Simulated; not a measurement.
# Yb2Te2, PBE: a self-consistent calculation at fixed positions

Program: an electronic-structure code (development build), plane waves with its own PAW datasets. The cell is strained, with displaced atoms. It was generated, and needn't be a real material.

## Input

Lengths are in Å, energies in eV and positions fractional. Keys for the starting density, mixing and convergence are left out.

```yaml
crystal:
  lattice:
    - [-3.191117, 0.010089, 3.220615]
    - [3.121073, -0.069066, 3.150571]
    - [-0.079155, 6.316901, -0.058976]
  atoms:
    - { symbol: Yb, position: [0.947639, 0.932986, 0.001328] }
    - { symbol: Yb, position: [0.541332, 0.58948, 0.502269] }
    - { symbol: Te, position: [0.019146, 0.988514, 0.5456] }
    - { symbol: Te, position: [0.52839, 0.473909, 0.033359] }
kpoints:
  mp_grid: { grid: [4, 4, 3], shift: [0.5, 0.5, 0.0] }
magnetization:
  spin_polarized: false
scf:
  occupations: { method: fermi_dirac }
  lower_state_search: "off"
hamiltonian:
  pseudopotentials: { kind: paw }
  xc: pbe
basis:
  ecutwfc: 420
```

## Result

- Free energy: -41555.2542 eV per cell, -10388.8135 eV per atom (its zero depends on the PAW datasets)
- Energy extrapolated to zero smearing: -41555.2103 eV per cell
- Valence electrons: 80
- k-points at the start of the run: 24
- Spin: not polarised

Electrons near each atom are the smooth valence density's integral over a sphere (radii in Å: Yb 1.40, Te 1.40). The spheres may overlap, only waves up to 11 Å⁻¹ are summed, and the values aren't ionic charges.

| Atom | Electrons |
|---|---|
| Yb 1 | 22.10 |
| Yb 2 | 22.09 |
| Te 3 | 14.30 |
| Te 4 | 14.28 |

Long-wave Fourier components of the smooth valence density, as the integral over the cell of the density times exp(-iG·r), in electrons:

| h k l | d, Å | Re | Im |
|---|---|---|---|
| 0 0 1 | 6.315 | 0.27 | 1.18 |
| 1 0 0 | 4.534 | -0.28 | 12.3 |
| 0 1 0 | 4.433 | 1.44 | 17.5 |
| 1 0 1 | 3.691 | 14.5 | 9.47 |
| 0 1 -1 | 3.682 | 11.5 | -9.92 |
| 1 0 -1 | 3.675 | 13.0 | -0.57 |
| 0 1 1 | 3.576 | 10.2 | 0.22 |
| 1 1 0 | 3.185 | 43.8 | -1.49 |
| 0 0 2 | 3.157 | 51.1 | -10.1 |
| 1 -1 0 | 3.155 | 52.0 | -1.69 |
| 1 1 -1 | 2.865 | 0.63 | 22.2 |
| 1 -1 1 | 2.851 | 0.26 | -6.72 |
| 1 1 1 | 2.822 | 1.33 | 23.5 |
| 1 -1 -1 | 2.794 | 0.70 | -8.24 |

This state isn't known to be the ground state.
